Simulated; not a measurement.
# Au12Cd4, a composed functional: a self-consistent calculation at fixed positions

Program: an electronic-structure code (development build), plane waves with its own PAW datasets. The cell is a known structure type with other elements put in, at an estimated volume, with no exact symmetry. It was generated, and needn't be a real material.

## Input

Lengths are in Å, energies in eV and positions fractional. Keys for the starting density, mixing and convergence are left out.

```yaml
crystal:
  lattice:
    - [0.00329557, 6.06047674, 0.00593405]
    - [9.06007699, -3.02532595, 0.00063579]
    - [-0.00242047, -0.00594318, -6.07237628]
  atoms:
    - { symbol: Au, position: [0.509643, 0.502604, 0.756505] }
    - { symbol: Au, position: [0.992071, 0.49811, 0.240519] }
    - { symbol: Au, position: [0.490083, 0.494436, 0.249891] }
    - { symbol: Au, position: [0.991877, 0.488598, 0.768161] }
    - { symbol: Cd, position: [0.348895, 0.719825, 0.007492] }
    - { symbol: Cd, position: [0.156018, 0.279523, 0.503375] }
    - { symbol: Cd, position: [0.626954, 0.268357, 0.98472] }
    - { symbol: Cd, position: [0.867975, 0.725874, 0.497135] }
    - { symbol: Au, position: [0.166024, 0.333378, 0.995766] }
    - { symbol: Au, position: [0.316811, 0.668662, 0.515835] }
    - { symbol: Au, position: [0.841134, 0.668455, 0.9963] }
    - { symbol: Au, position: [0.66015, 0.324262, 0.497304] }
    - { symbol: Au, position: [0.185748, 0.998203, 0.690398] }
    - { symbol: Au, position: [0.288766, 0.999886, 0.191243] }
    - { symbol: Au, position: [0.819463, 0.004723, 0.308601] }
    - { symbol: Au, position: [0.693609, 0.002765, 0.81964] }
kpoints:
  mp_grid: { grid: [3, 2, 3], shift: [0.0, 0.0, 0.5] }
magnetization:
  spin_polarized: false
scf:
  occupations: { method: fermi_dirac }
  lower_state_search: "off"
hamiltonian:
  pseudopotentials: { kind: paw }
  xc: { exchange: { pbe: 0.25, rpbe: 0.75 }, correlation: lyp }
basis:
  ecutwfc: 420
```

## Result

- Free energy: -190772.2627 eV per cell, -11923.2664 eV per atom (its zero depends on the PAW datasets)
- Energy extrapolated to zero smearing: -190772.1827 eV per cell
- Valence electrons: 308
- k-points at the start of the run: 10
- Spin: not polarised

Electrons near each atom are the smooth valence density's integral over a sphere (radii in Å: Au 1.40, Cd 1.40). The spheres may overlap, only waves up to 11 Å⁻¹ are summed, and the values aren't ionic charges.

| Atom | Electrons |
|---|---|
| Au 1 | 18.07 |
| Au 2 | 18.07 |
| Au 3 | 18.03 |
| Au 4 | 18.14 |
| Cd 5 | 18.68 |
| Cd 6 | 18.69 |
| Cd 7 | 18.70 |
| Cd 8 | 18.67 |
| Au 9 | 18.06 |
| Au 10 | 17.91 |
| Au 11 | 18.01 |
| Au 12 | 17.94 |
| Au 13 | 17.64 |
| Au 14 | 17.64 |
| Au 15 | 17.64 |
| Au 16 | 17.64 |

Long-wave Fourier components of the smooth valence density, as its integral over the cell times exp(-iG·r), in electrons:

| h k l | d, Å | Re | Im |
|---|---|---|---|
| 0 1 0 | 9.062 | -46.5 | -2.83 |
| 0 0 1 | 6.072 | 4.54 | 2.56 |
| 1 0 0 | 5.750 | 4.60 | -4.00 |
| 1 -1 0 | 5.746 | 0.78 | -4.76 |
| 0 1 -1 | 5.046 | -4.03 | 1.55 |
| 0 1 1 | 5.043 | -1.46 | -1.32 |
| 0 2 0 | 4.531 | 26.5 | 0.17 |
| 1 1 0 | 4.281 | 3.30 | 6.22 |
| 1 -2 0 | 4.276 | 1.54 | 1.23 |
| 1 0 -1 | 4.179 | -14.6 | 4.01 |
| 1 -1 -1 | 4.177 | -21.3 | 4.30 |
| 1 0 1 | 4.171 | -19.0 | -1.01 |
| 1 -1 1 | 4.170 | -22.1 | -0.59 |
| 0 2 -1 | 3.633 | 5.13 | 0.15 |

This state isn't known to be the ground state.
